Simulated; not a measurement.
# Se4Pt2PLiS4Zn, PBE: a self-consistent calculation at fixed positions

Program: an electronic-structure code (development build), plane waves with its own PAW datasets. The cell is a stack of two films. It was generated, and needn't be a real material.

## Input

Lengths are in Å, energies in eV and positions fractional. Keys for the starting density, mixing and convergence are left out.

```yaml
crystal:
  lattice:
    - [5.819662, -0.002003, -0.004124]
    - [2.81564, -5.224578, -0.052577]
    - [-0.006041, 0.082061, 8.70799]
  atoms:
    - { symbol: Se, position: [0.5966, 0.171606, 0.128453] }
    - { symbol: Se, position: [0.127438, 0.749089, 0.345626] }
    - { symbol: Se, position: [0.155615, 0.029382, 0.027334] }
    - { symbol: Se, position: [0.725668, 0.58692, 0.238342] }
    - { symbol: Pt, position: [0.145592, 0.401958, 0.203525] }
    - { symbol: Pt, position: [0.703635, 0.925967, 0.389188] }
    - { symbol: P, position: [0.561491, 0.881187, 0.687504] }
    - { symbol: Li, position: [0.1901, 0.543896, 0.820338] }
    - { symbol: S, position: [0.295908, 0.938356, 0.527866] }
    - { symbol: S, position: [0.880902, 0.598246, 0.633237] }
    - { symbol: S, position: [0.594072, 0.177054, 0.723555] }
    - { symbol: S, position: [0.337027, 0.862303, 0.855688] }
    - { symbol: Zn, position: [0.827987, 0.254819, 0.561516] }
kpoints:
  mp_grid: { grid: [4, 4, 2], shift: [0.5, 0.0, 0.5] }
magnetization:
  spin_polarized: false
scf:
  occupations: { method: fermi_dirac }
  lower_state_search: "off"
hamiltonian:
  pseudopotentials: { kind: paw }
  xc: pbe
basis:
  ecutwfc: 420
```

## Result

- Free energy: -54805.5959 eV per cell, -4215.8151 eV per atom (its zero depends on the PAW datasets)
- Energy extrapolated to zero smearing: -54805.5116 eV per cell
- Valence electrons: 144
- k-points at the start of the run: 16
- Spin: not polarised

Electrons near each atom are the smooth valence density's integral over a sphere (radii in Å: Se 1.40, Pt 1.40, P 1.39, Li 1.40, S 1.32, Zn 1.40). The spheres may overlap, only waves up to 11 Å⁻¹ are summed, and the values aren't ionic charges.

| Atom | Electrons |
|---|---|
| Se 1 | 14.98 |
| Se 2 | 15.50 |
| Se 3 | 15.61 |
| Se 4 | 15.45 |
| Pt 5 | 17.35 |
| Pt 6 | 17.27 |
| P 7 | 6.48 |
| Li 8 | 2.72 |
| S 9 | 5.67 |
| S 10 | 5.76 |
| S 11 | 5.79 |
| S 12 | 6.31 |
| Zn 13 | 11.43 |

Long-wave Fourier components of the smooth valence density, as its integral over the cell times exp(-iG·r), in electrons:

| h k l | d, Å | Re | Im |
|---|---|---|---|
| 0 0 1 | 8.707 | -7.63 | -42.8 |
| 0 1 0 | 5.223 | 14.8 | 0.64 |
| 1 0 0 | 5.122 | 7.15 | 8.32 |
| 1 1 0 | 5.045 | -9.25 | 4.38 |
| 0 1 -1 | 4.517 | -3.97 | -26.3 |
| 0 1 1 | 4.442 | 7.20 | -6.72 |
| 1 0 1 | 4.430 | -1.17 | -30.4 |
| 1 0 -1 | 4.400 | -7.79 | -14.9 |
| 1 1 -1 | 4.386 | -14.2 | -21.8 |
| 0 0 2 | 4.353 | -12.9 | -11.3 |
| 1 1 1 | 4.345 | 14.3 | 4.99 |
| 0 1 -2 | 3.376 | 67.8 | -18.3 |
| 1 0 2 | 3.330 | 12.1 | -1.29 |
| 1 1 -2 | 3.314 | 30.8 | -16.3 |

This state isn't known to be the ground state.
